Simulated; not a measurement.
# NdPd3, a composed functional: a self-consistent calculation at fixed positions

Program: an electronic-structure code (development build), plane waves with its own PAW datasets. The cell is a slab in vacuum. It was generated, and needn't be a real material.

## Input

Lengths are in Å, energies in eV and positions fractional. Keys for the starting density, mixing and convergence are left out.

```yaml
crystal:
  lattice:
    - [6.086078, 0.0, 0.0]
    - [3.066706, 5.137519, 0.0]
    - [0.0, 0.0, 17.16153777]
  atoms:
    - { symbol: Nd, position: [0.856831, 0.812884, 0.49529361] }
    - { symbol: Pd, position: [0.342625, 0.824957, 0.49643859] }
    - { symbol: Pd, position: [0.326223, 0.328309, 0.50470639] }
    - { symbol: Pd, position: [0.864686, 0.31481, 0.49939857] }
kpoints:
  mp_grid: { grid: [4, 4, 1], shift: [0.0, 0.0, 0.0] }
magnetization:
  spin_polarized: false
scf:
  occupations: { method: gaussian, width: 0.1054 }
  lower_state_search: "off"
hamiltonian:
  pseudopotentials: { kind: paw }
  xc: { exchange: { b88: 0.88, slater: 0.12 }, correlation: pbesol }
efield:
  axis: 3
  dipole_correction: true
  amplitude: 0.105
basis:
  ecutwfc: 420
```

## Result

- Free energy: -28257.8470 eV per cell, -7064.4617 eV per atom (its zero depends on the PAW datasets)
- Energy extrapolated to zero smearing: -28257.7537 eV per cell
- Valence electrons: 68
- k-points at the start of the run: 10
- Spin: not polarised

Electrons near each atom are the smooth valence density's integral over a sphere (radii in Å: Nd 1.40, Pd 1.40). The spheres may overlap, only waves up to 11 Å⁻¹ are summed, and the values aren't ionic charges.

| Atom | Electrons |
|---|---|
| Nd 1 | 11.48 |
| Pd 2 | 17.06 |
| Pd 3 | 17.08 |
| Pd 4 | 17.08 |

Long-wave Fourier components of the smooth valence density, as its integral over the cell times exp(-iG·r), in electrons:

| h k l | d, Å | Re | Im |
|---|---|---|---|
| 0 0 1 | 17.162 | -66.8 | -0.35 |
| 0 0 2 | 8.581 | 63.4 | 0.65 |
| 0 0 3 | 5.721 | -58.4 | -0.86 |
| 1 1 0 | 5.247 | 0.71 | -5.89 |
| 1 0 0 | 5.226 | 0.86 | -7.22 |
| 0 1 0 | 5.138 | -2.60 | -4.79 |
| 1 1 1 | 5.018 | -1.19 | 5.53 |
| 1 1 -1 | 5.018 | -0.25 | 6.15 |
| 1 0 1 | 4.999 | -0.45 | 6.90 |
| 1 0 -1 | 4.999 | -1.21 | 7.37 |
| 0 1 1 | 4.922 | 3.47 | 4.31 |
| 0 1 -1 | 4.922 | 1.68 | 5.21 |
| 1 1 2 | 4.476 | 1.65 | -5.11 |
| 1 1 -2 | 4.476 | -0.16 | -6.29 |

A later search on this cell and these settings reached a state 1.3 meV per atom lower, so the state above isn't the ground state.
